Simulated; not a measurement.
# B4Pd4Ir4, r2SCAN: a self-consistent calculation at fixed positions

Program: an electronic-structure code (development build), plane waves with its own PAW datasets. The cell is strained, with displaced atoms. It was generated, and needn't be a real material.

## Input

Lengths are in Å, energies in eV and positions fractional. Keys for the starting density, mixing and convergence are left out.

```yaml
crystal:
  lattice:
    - [-0.087141, 4.417942, 3.380994]
    - [0.270725, -4.364166, 3.309755]
    - [5.015696, -0.233566, -3.204921]
  atoms:
    - { symbol: B, position: [0.708793, 0.302986, 0.983402] }
    - { symbol: B, position: [0.384931, 0.747322, 0.04007] }
    - { symbol: B, position: [0.52161, 0.618483, 0.54687] }
    - { symbol: B, position: [0.044653, 0.980841, 0.439361] }
    - { symbol: Pd, position: [0.871394, 0.526963, 0.745516] }
    - { symbol: Pd, position: [0.808792, 0.151524, 0.303542] }
    - { symbol: Pd, position: [0.886816, 0.038881, 0.767608] }
    - { symbol: Pd, position: [0.329545, 0.111531, 0.253641] }
    - { symbol: Ir, position: [0.630809, 0.566648, 0.26847] }
    - { symbol: Ir, position: [0.357781, 0.383625, 0.706382] }
    - { symbol: Ir, position: [0.155468, 0.600862, 0.219992] }
    - { symbol: Ir, position: [0.367748, 0.917456, 0.747241] }
kpoints:
  mp_grid: { grid: [4, 4, 4], shift: [0.5, 0.5, 0.0] }
magnetization:
  spin_polarized: false
scf:
  occupations: { method: fermi_dirac }
  lower_state_search: "off"
hamiltonian:
  pseudopotentials: { kind: paw }
  xc: r2scan
basis:
  ecutwfc: 500
```

## Result

- Free energy: -76365.0601 eV per cell, -6363.7550 eV per atom (its zero depends on the PAW datasets)
- Energy extrapolated to zero smearing: -76364.9684 eV per cell
- Valence electrons: 152
- k-points at the start of the run: 32
- Spin: not polarised

Electrons near each atom are the smooth valence density's integral over a sphere (radii in Å: B 1.15, Pd 1.40, Ir 1.40). The spheres may overlap, only waves up to 11 Å⁻¹ are summed, and the values aren't ionic charges.

| Atom | Electrons |
|---|---|
| B 1 | 3.13 |
| B 2 | 3.12 |
| B 3 | 3.55 |
| B 4 | 3.24 |
| Pd 5 | 17.63 |
| Pd 6 | 17.80 |
| Pd 7 | 17.41 |
| Pd 8 | 17.60 |
| Ir 9 | 16.45 |
| Ir 10 | 16.38 |
| Ir 11 | 16.30 |
| Ir 12 | 16.27 |

Long-wave Fourier components of the smooth valence density, as its integral over the cell times exp(-iG·r), in electrons:

| h k l | d, Å | Re | Im |
|---|---|---|---|
| 0 0 1 | 5.089 | -6.98 | 0.11 |
| 0 1 0 | 4.864 | -1.97 | -9.90 |
| 1 0 -1 | 4.755 | 4.74 | -9.82 |
| 1 0 0 | 4.735 | -1.63 | -0.10 |
| 0 1 -1 | 4.507 | 3.91 | 1.67 |
| 1 -1 0 | 4.380 | -4.05 | -4.12 |
| 1 -1 -1 | 3.462 | -6.48 | -5.39 |
| 1 1 -1 | 3.341 | -3.03 | 6.62 |
| 1 -1 1 | 3.193 | -8.27 | 3.11 |
| 0 1 1 | 2.981 | -4.20 | 6.37 |
| 1 0 -2 | 2.874 | 13.9 | -4.83 |
| 1 1 0 | 2.868 | 6.44 | -4.34 |
| 1 0 1 | 2.861 | -0.76 | 3.92 |
| 0 1 -2 | 2.738 | -6.03 | -5.07 |

This state isn't known to be the ground state.
